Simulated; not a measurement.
# B4Se4Tm4, PBE: a self-consistent calculation at fixed positions

Program: an electronic-structure code (development build), plane waves with its own PAW datasets. The cell is a known structure type with other elements put in, at an estimated volume. It was generated, and needn't be a real material.

## Input

Lengths are in Å, energies in eV and positions fractional. Keys for the starting density, mixing and convergence are left out.

```yaml
crystal:
  lattice:
    - [7.14062256, 0.0, 0.0]
    - [0.0, 3.57031128, 0.0]
    - [0.0, 0.0, 8.23614865]
  atoms:
    - { symbol: B, position: [0.0, 0.0, 0.0] }
    - { symbol: B, position: [0.5, 0.0, 0.0] }
    - { symbol: B, position: [0.25, 0.5, 0.0] }
    - { symbol: B, position: [0.75, 0.5, 0.0] }
    - { symbol: Se, position: [0.25, 0.0, 0.6219] }
    - { symbol: Se, position: [0.75, 0.0, 0.6219] }
    - { symbol: Se, position: [0.0, 0.5, 0.3781] }
    - { symbol: Se, position: [0.5, 0.5, 0.3781] }
    - { symbol: Tm, position: [0.25, 0.0, 0.2574], spin: 2.0 }
    - { symbol: Tm, position: [0.75, 0.0, 0.2574], spin: 2.0 }
    - { symbol: Tm, position: [0.0, 0.5, 0.7426], spin: 2.0 }
    - { symbol: Tm, position: [0.5, 0.5, 0.7426], spin: 2.0 }
kpoints:
  mp_grid: { grid: [3, 5, 3], shift: [0.5, 0.5, 0.0] }
magnetization:
  spin_polarized: true
scf:
  occupations: { method: fermi_dirac, width: 0.0305 }
hamiltonian:
  pseudopotentials: { kind: paw }
  xc: pbe
basis:
  ecutwfc: 420
```

## Result

- Free energy: -74146.2884 eV per cell, -6178.8574 eV per atom (its zero depends on the PAW datasets)
- Energy extrapolated to zero smearing: -74146.2303 eV per cell
- Valence electrons: 168
- k-points at the start of the run: 23 (the crystal's symmetry wasn't imposed)
- Spin: collinear
- Total spin moment of the cell: about 4.1 μB

Electrons near each atom are the smooth valence density's integral over a sphere (radii in Å: B 1.15, Se 1.40, Tm 1.40). The spheres may overlap, only waves up to 11 Å⁻¹ are summed, and the values aren't ionic charges. The spin moments are the program's own, from other spheres that don't overlap.

| Atom | Electrons | Spin moment, μB |
|---|---|---|
| B 1 | 2.25 | -0.25 |
| B 2 | 2.25 | -0.24 |
| B 3 | 2.25 | -0.24 |
| B 4 | 2.25 | -0.24 |
| Se 5 | 15.28 | 0.02 |
| Se 6 | 15.28 | 0.02 |
| Se 7 | 15.27 | 0.02 |
| Se 8 | 15.28 | 0.02 |
| Tm 9 | 21.04 | 1.47 |
| Tm 10 | 21.04 | 1.47 |
| Tm 11 | 21.04 | 1.47 |
| Tm 12 | 21.04 | 1.46 |

Long-wave Fourier components of the smooth valence density, as its integral over the cell times exp(-iG·r), in electrons:

| h k l | d, Å | Re | Im |
|---|---|---|---|
| 0 0 1 | 8.236 | -36.7 | 0.00 |
| 0 0 2 | 4.118 | -63.2 | 0.00 |
| 0 1 0 | 3.570 | 0.00 | -0.04 |
| 0 1 1 | 3.276 | -0.01 | -33.8 |
| 0 1 -1 | 3.276 | 0.01 | 33.8 |
| 2 0 1 | 3.276 | 0.00 | 33.8 |
| 2 0 -1 | 3.276 | 0.00 | -33.8 |
| 0 0 3 | 2.745 | 40.2 | 0.00 |
| 0 1 2 | 2.698 | 0.00 | -35.0 |
| 0 1 -2 | 2.698 | 0.01 | 35.1 |
| 2 0 2 | 2.698 | 0.00 | 35.0 |
| 2 0 -2 | 2.698 | 0.00 | -35.0 |
| 2 1 0 | 2.525 | -91.2 | 0.01 |
| 2 -1 0 | 2.525 | -91.2 | -0.01 |

This state isn't known to be the ground state. An open f shell has many self-consistent states, and a run often ends in a higher one.
